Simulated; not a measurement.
# Na4Ag2As2, PBE: a self-consistent calculation at fixed positions

Program: an electronic-structure code (development build), plane waves with its own PAW datasets. The cell is strained, with displaced atoms. It was generated, and needn't be a real material.

## Input

Lengths are in Å, energies in eV and positions fractional. Keys for the starting density, mixing and convergence are left out.

```yaml
crystal:
  lattice:
    - [4.355165, 3.542564, -0.044848]
    - [4.468374, -3.677769, 0.113677]
    - [-0.043772, 0.120402, -5.299513]
  atoms:
    - { symbol: Na, position: [0.698095, 0.961462, 0.705846] }
    - { symbol: Na, position: [0.306442, 0.023757, 0.242169] }
    - { symbol: Na, position: [0.977124, 0.680704, 0.267788] }
    - { symbol: Na, position: [0.053604, 0.295698, 0.756782] }
    - { symbol: Ag, position: [0.497353, 0.498987, 0.992201] }
    - { symbol: Ag, position: [0.467481, 0.500137, 0.465701] }
    - { symbol: As, position: [0.200617, 0.783414, 0.755877] }
    - { symbol: As, position: [0.785809, 0.213426, 0.242229] }
kpoints:
  mp_grid: { grid: [3, 3, 4], shift: [0.5, 0.5, 0.0] }
magnetization:
  spin_polarized: false
scf:
  occupations: { method: fermi_dirac }
  lower_state_search: "off"
hamiltonian:
  pseudopotentials: { kind: paw }
  xc: pbe
basis:
  ecutwfc: 420
```

## Result

- Free energy: -30841.4648 eV per cell, -3855.1831 eV per atom (its zero depends on the PAW datasets)
- Energy extrapolated to zero smearing: -30841.4621 eV per cell
- Valence electrons: 104
- k-points at the start of the run: 19
- Spin: not polarised

Electrons near each atom are the smooth valence density's integral over a sphere (radii in Å: Na 1.40, Ag 1.40, As 1.40). The spheres may overlap, only waves up to 11 Å⁻¹ are summed, and the values aren't ionic charges.

| Atom | Electrons |
|---|---|
| Na 1 | 8.31 |
| Na 2 | 8.32 |
| Na 3 | 8.33 |
| Na 4 | 8.31 |
| Ag 5 | 18.26 |
| Ag 6 | 18.33 |
| As 7 | 14.19 |
| As 8 | 14.17 |

Long-wave Fourier components of the smooth valence density, as the integral over the cell of the density times exp(-iG·r), in electrons:

| h k l | d, Å | Re | Im |
|---|---|---|---|
| 0 1 0 | 5.668 | -17.6 | 0.28 |
| 1 0 0 | 5.502 | -15.8 | -4.77 |
| 0 0 1 | 5.295 | -0.82 | -2.96 |
| 1 1 0 | 4.410 | 39.2 | 4.75 |
| 0 1 -1 | 3.958 | 10.8 | -4.65 |
| 1 0 1 | 3.863 | 11.5 | 3.70 |
| 0 1 1 | 3.786 | -13.3 | 1.01 |
| 1 0 -1 | 3.769 | -12.0 | -2.92 |
| 1 -1 0 | 3.606 | 4.24 | 2.82 |
| 1 1 -1 | 3.414 | 3.37 | -2.38 |
| 1 1 1 | 3.364 | 1.84 | -7.87 |
| 1 -1 1 | 3.044 | -15.7 | -2.17 |
| 1 -1 -1 | 2.921 | 15.8 | -4.75 |
| 0 2 0 | 2.834 | 9.05 | -0.54 |

This state isn't known to be the ground state.
